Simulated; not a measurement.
# SmNi3, PBE: a self-consistent calculation at fixed positions

Program: an electronic-structure code (development build), plane waves with its own PAW datasets. The cell is a known structure type with other elements put in, then strained and with its atoms displaced. It was generated, and needn't be a real material.

## Input

Lengths are in Å, energies in eV and positions fractional. Keys for the starting density, mixing and convergence are left out.

```yaml
crystal:
  lattice:
    - [3.742527, 0.012627, 0.007414]
    - [0.012627, 3.676359, -0.002005]
    - [0.007414, -0.002005, 3.717057]
  atoms:
    - { symbol: Sm, position: [0.994426, 0.986081, 0.005472] }
    - { symbol: Ni, position: [0.0137, 0.505834, 0.495996] }
    - { symbol: Ni, position: [0.510028, 0.988451, 0.527226] }
    - { symbol: Ni, position: [0.508478, 0.511686, 0.994175] }
kpoints:
  mp_grid: { grid: [5, 5, 5], shift: [0.0, 0.5, 0.5] }
magnetization:
  spin_polarized: false
scf:
  occupations: { method: fermi_dirac }
  lower_state_search: "off"
hamiltonian:
  pseudopotentials: { kind: paw }
  xc: pbe
basis:
  ecutwfc: 420
```

## Result

- Free energy: -25759.6687 eV per cell, -6439.9172 eV per atom (its zero depends on the PAW datasets)
- Energy extrapolated to zero smearing: -25759.3072 eV per cell
- Valence electrons: 70
- k-points at the start of the run: 63
- Spin: not polarised

Electrons near each atom are the smooth valence density's integral over a sphere (radii in Å: Sm 1.40, Ni 1.38). The spheres may overlap, only waves up to 11 Å⁻¹ are summed, and the values aren't ionic charges.

| Atom | Electrons |
|---|---|
| Sm 1 | 14.33 |
| Ni 2 | 17.95 |
| Ni 3 | 17.95 |
| Ni 4 | 17.96 |

Long-wave Fourier components of the smooth valence density, as its integral over the cell times exp(-iG·r), in electrons:

| h k l | d, Å | Re | Im |
|---|---|---|---|
| 1 0 0 | 3.742 | -4.43 | 0.83 |
| 0 0 1 | 3.717 | -4.22 | 2.35 |
| 0 1 0 | 3.676 | -4.48 | 3.63 |
| 1 0 1 | 2.643 | -5.52 | -1.97 |
| 1 0 -1 | 2.632 | -5.17 | 4.45 |
| 1 1 0 | 2.632 | -5.27 | 0.75 |
| 0 1 -1 | 2.615 | -4.83 | -1.55 |
| 1 -1 0 | 2.614 | -5.09 | 2.20 |
| 0 1 1 | 2.612 | -5.15 | 1.98 |
| 1 1 1 | 2.150 | 38.6 | -3.38 |
| 1 1 -1 | 2.146 | 38.3 | -0.57 |
| 1 -1 1 | 2.142 | 38.2 | -3.46 |
| 1 -1 -1 | 2.135 | 38.6 | -0.70 |
| 2 0 0 | 1.871 | 33.7 | -3.68 |

This state isn't known to be the ground state.
